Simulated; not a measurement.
# NClSr2, revPBE: a self-consistent calculation at fixed positions

Program: an electronic-structure code (development build), plane waves with its own PAW datasets. The cell matches entry 1528370 of the Crystallography Open Database, at 1.026 times its volume per atom.

## Input

Lengths are in Å, energies in eV and positions fractional. Keys for the starting density, mixing and convergence are left out.

```yaml
crystal:
  lattice:
    - [1.961229, 3.396942, 0.0]
    - [-1.961229, 3.396942, 0.0]
    - [0.0, -2.264628, 7.026553]
  atoms:
    - { symbol: "N", position: [0.5, 0.5, 0.5] }
    - { symbol: Cl, position: [0.0, 0.0, 0.0] }
    - { symbol: Sr, position: [0.2308, 0.2308, 0.6924] }
    - { symbol: Sr, position: [0.7692, 0.7692, 0.3076] }
kpoints:
  mp_grid: { grid: [5, 5, 3], shift: [0.0, 0.0, 0.0] }
magnetization:
  spin_polarized: false
scf:
  occupations: { method: fermi_dirac, width: 0.0112 }
  lower_state_search: "off"
hamiltonian:
  pseudopotentials: { kind: paw }
  xc: revpbe
basis:
  ecutwfc: 420
```

## Result

- Free energy: -8570.9601 eV per cell, -2142.7400 eV per atom (its zero depends on the PAW datasets)
- Energy extrapolated to zero smearing: -8570.9601 eV per cell
- Valence electrons: 32
- k-points at the start of the run: 24
- Spin: not polarised

Electrons near each atom are the smooth valence density's integral over a sphere (radii in Å: N 1.02, Cl 1.28, Sr 1.40). The spheres may overlap, only waves up to 11 Å⁻¹ are summed, and the values aren't ionic charges.

| Atom | Electrons |
|---|---|
| N 1 | 4.68 |
| Cl 2 | 6.27 |
| Sr 3 | 8.12 |
| Sr 4 | 8.12 |

Long-wave Fourier components of the smooth valence density, as its integral over the cell times exp(-iG·r), in electrons:

| h k l | d, Å | Re | Im |
|---|---|---|---|
| 0 0 1 | 7.027 | -4.71 | 0.00 |
| 0 0 2 | 3.513 | 0.11 | 0.00 |
| 0 1 0 | 3.354 | 1.41 | 0.00 |
| 1 0 0 | 3.354 | 1.41 | 0.00 |
| 1 1 -1 | 3.354 | 1.41 | 0.00 |
| 0 1 -1 | 3.233 | -2.13 | 0.00 |
| 1 0 -1 | 3.233 | -2.13 | 0.00 |
| 1 1 0 | 3.233 | -2.13 | 0.00 |
| 0 1 1 | 2.855 | 14.6 | 0.00 |
| 1 0 1 | 2.855 | 14.6 | 0.00 |
| 1 1 -2 | 2.855 | 14.6 | 0.00 |
| 0 1 -2 | 2.645 | 4.28 | 0.00 |
| 1 0 -2 | 2.645 | 4.28 | 0.00 |
| 1 1 1 | 2.645 | 4.28 | 0.00 |

This state isn't known to be the ground state.
